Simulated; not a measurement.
# Cu2Cr4O8, PBE: a self-consistent calculation at fixed positions

Program: an electronic-structure code (development build), plane waves with its own PAW datasets. The cell is strained, with displaced atoms. It was generated, and needn't be a real material.

## Input

Lengths are in Å, energies in eV and positions fractional. Keys for the starting density, mixing and convergence are left out.

```yaml
crystal:
  lattice:
    - [-3.083687, 3.109458, 3.931217]
    - [3.068158, -2.978943, 3.818052]
    - [3.179903, 3.075159, -3.830085]
  atoms:
    - { symbol: Cu, position: [0.628624, 0.380436, 0.248726] }
    - { symbol: Cu, position: [0.367236, 0.624188, 0.749241] }
    - { symbol: Cr, position: [0.993762, 0.996993, 0.99255] }
    - { symbol: Cr, position: [0.997884, 0.503763, 0.004493] }
    - { symbol: Cr, position: [0.505014, 0.003522, 0.510038] }
    - { symbol: Cr, position: [0.993633, 0.995779, 0.490022] }
    - { symbol: O, position: [0.798526, 0.252892, 0.542193] }
    - { symbol: O, position: [0.25486, 0.217202, 0.476169] }
    - { symbol: O, position: [0.218211, 0.261737, 0.974369] }
    - { symbol: O, position: [0.251735, 0.788657, 0.029483] }
    - { symbol: O, position: [0.202344, 0.735663, 0.4623] }
    - { symbol: O, position: [0.748266, 0.204877, 0.962826] }
    - { symbol: O, position: [0.773861, 0.747386, 0.029616] }
    - { symbol: O, position: [0.751689, 0.78018, 0.537541] }
kpoints:
  mp_grid: { grid: [4, 4, 4], shift: [0.0, 0.5, 0.5] }
magnetization:
  spin_polarized: false
scf:
  occupations: { method: fermi_dirac }
  lower_state_search: "off"
hamiltonian:
  pseudopotentials: { kind: paw }
  xc: pbe
basis:
  ecutwfc: 420
```

## Result

- Free energy: -31299.0987 eV per cell, -2235.6499 eV per atom (its zero depends on the PAW datasets)
- Energy extrapolated to zero smearing: -31298.7470 eV per cell
- Valence electrons: 142
- k-points at the start of the run: 32
- Spin: not polarised

Electrons near each atom are the smooth valence density's integral over a sphere (radii in Å: Cu 1.40, Cr 1.40, O 0.95). The spheres may overlap, only waves up to 11 Å⁻¹ are summed, and the values aren't ionic charges.

| Atom | Electrons |
|---|---|
| Cu 1 | 18.67 |
| Cu 2 | 18.84 |
| Cr 3 | 14.01 |
| Cr 4 | 13.92 |
| Cr 5 | 13.79 |
| Cr 6 | 13.97 |
| O 7 | 5.68 |
| O 8 | 5.68 |
| O 9 | 5.66 |
| O 10 | 5.66 |
| O 11 | 5.68 |
| O 12 | 5.70 |
| O 13 | 5.68 |
| O 14 | 5.69 |

Long-wave Fourier components of the smooth valence density, as its integral over the cell times exp(-iG·r), in electrons:

| h k l | d, Å | Re | Im |
|---|---|---|---|
| 1 0 0 | 4.911 | 5.11 | 1.16 |
| 1 0 -1 | 4.873 | 2.24 | 0.83 |
| 0 1 0 | 4.851 | 2.73 | 0.96 |
| 0 1 -1 | 4.754 | -3.69 | -0.98 |
| 0 0 1 | 4.463 | 0.24 | 0.92 |
| 1 -1 0 | 4.326 | -0.36 | 0.90 |
| 1 1 -1 | 3.873 | 1.86 | -0.31 |
| 1 -1 -1 | 3.123 | 31.2 | 1.36 |
| 1 -1 1 | 3.090 | -31.1 | -1.31 |
| 1 1 0 | 2.955 | 28.1 | 2.30 |
| 2 0 -1 | 2.925 | 28.1 | 0.95 |
| 1 1 -2 | 2.896 | -28.3 | -2.06 |
| 0 2 -1 | 2.848 | -27.9 | 2.16 |
| 0 1 1 | 2.662 | -32.0 | 1.43 |

This state isn't known to be the ground state.
